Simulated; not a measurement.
# Rb2Cl6Fe2, revPBE +U: a self-consistent calculation at fixed positions

Program: an electronic-structure code (development build), plane waves with its own PAW datasets. The cell is a slab in vacuum. It was generated, and needn't be a real material.

## Input

Lengths are in Å, energies in eV and positions fractional. Keys for the starting density, mixing and convergence are left out.

```yaml
crystal:
  lattice:
    - [6.159587, 0.0, 0.0]
    - [0.032459, -7.051776, 0.0]
    - [0.0, 0.0, 18.853208]
  atoms:
    - { symbol: Rb, position: [0.321832, 0.769667, 0.275786] }
    - { symbol: Rb, position: [0.783479, 0.71633, 0.05287] }
    - { symbol: Cl, position: [0.749007, 0.481535, 0.213921] }
    - { symbol: Cl, position: [0.278769, 0.262501, 0.265366] }
    - { symbol: Cl, position: [0.763706, 0.003005, 0.219059] }
    - { symbol: Cl, position: [0.256699, 0.009686, 0.112108] }
    - { symbol: Cl, position: [0.746161, 0.253486, 0.062769] }
    - { symbol: Cl, position: [0.267104, 0.500844, 0.12903] }
    - { symbol: Fe, position: [0.028174, 0.21607, 0.175391], spin: -4.81 }
    - { symbol: Fe, position: [0.514865, 0.248844, 0.150936], spin: 4.81 }
kpoints:
  mp_grid: { grid: [3, 3, 1], shift: [0.5, 0.0, 0.0] }
magnetization:
  spin_polarized: true
scf:
  occupations: { method: fermi_dirac }
  lower_state_search: "off"
hamiltonian:
  pseudopotentials: { kind: paw }
  xc: revpbe
  hubbard:
    projectors: all-electron-ortho-atomic
    sites: [{ species: Fe, l: d, u_eff: 3.62 }]
basis:
  ecutwfc: 420
```

## Result

- Free energy: -22015.4748 eV per cell, -2201.5475 eV per atom (its zero depends on the PAW datasets)
- Valence electrons: 92
- Spin: collinear
- Total spin moment of the cell: about 0.0 μB

Electrons near each atom are the smooth valence density's integral over a sphere (radii in Å: Rb 1.40, Cl 1.28, Fe 1.40). The spheres may overlap, only waves up to 11 Å⁻¹ are summed, and the values aren't ionic charges. The spin moments are the program's own, from other spheres that don't overlap.

| Atom | Electrons | Spin moment, μB |
|---|---|---|
| Rb 1 | 7.44 | 0.00 |
| Rb 2 | 7.43 | 0.00 |
| Cl 3 | 6.25 | 0.01 |
| Cl 4 | 6.29 | -0.01 |
| Cl 5 | 6.27 | -0.01 |
| Cl 6 | 6.30 | -0.01 |
| Cl 7 | 6.32 | 0.03 |
| Cl 8 | 6.28 | 0.01 |
| Fe 9 | 15.14 | -3.49 |
| Fe 10 | 15.30 | 3.40 |

Long-wave Fourier components of the smooth valence density, as its integral over the cell times exp(-iG·r), in electrons:

| h k l | d, Å | Re | Im |
|---|---|---|---|
| 0 0 1 | 18.853 | 41.8 | -71.0 |
| 0 0 2 | 9.427 | -28.5 | -51.2 |
| 0 1 0 | 7.052 | 1.90 | -28.4 |
| 0 1 1 | 6.605 | -24.6 | -17.1 |
| 0 1 -1 | 6.605 | 24.6 | -12.7 |
| 0 0 3 | 6.284 | -31.7 | -0.66 |
| 1 0 0 | 6.160 | -3.44 | -0.49 |
| 1 0 1 | 5.855 | -5.77 | 9.72 |
| 1 0 -1 | 5.855 | 4.41 | 4.11 |
| 0 1 2 | 5.647 | -28.3 | 12.8 |
| 0 1 -2 | 5.647 | 23.7 | 14.5 |
| 1 0 2 | 5.156 | 4.16 | 11.0 |
| 1 0 -2 | 5.156 | -2.95 | 9.15 |
| 0 0 4 | 4.713 | -6.57 | 10.6 |

This state isn't known to be the ground state.
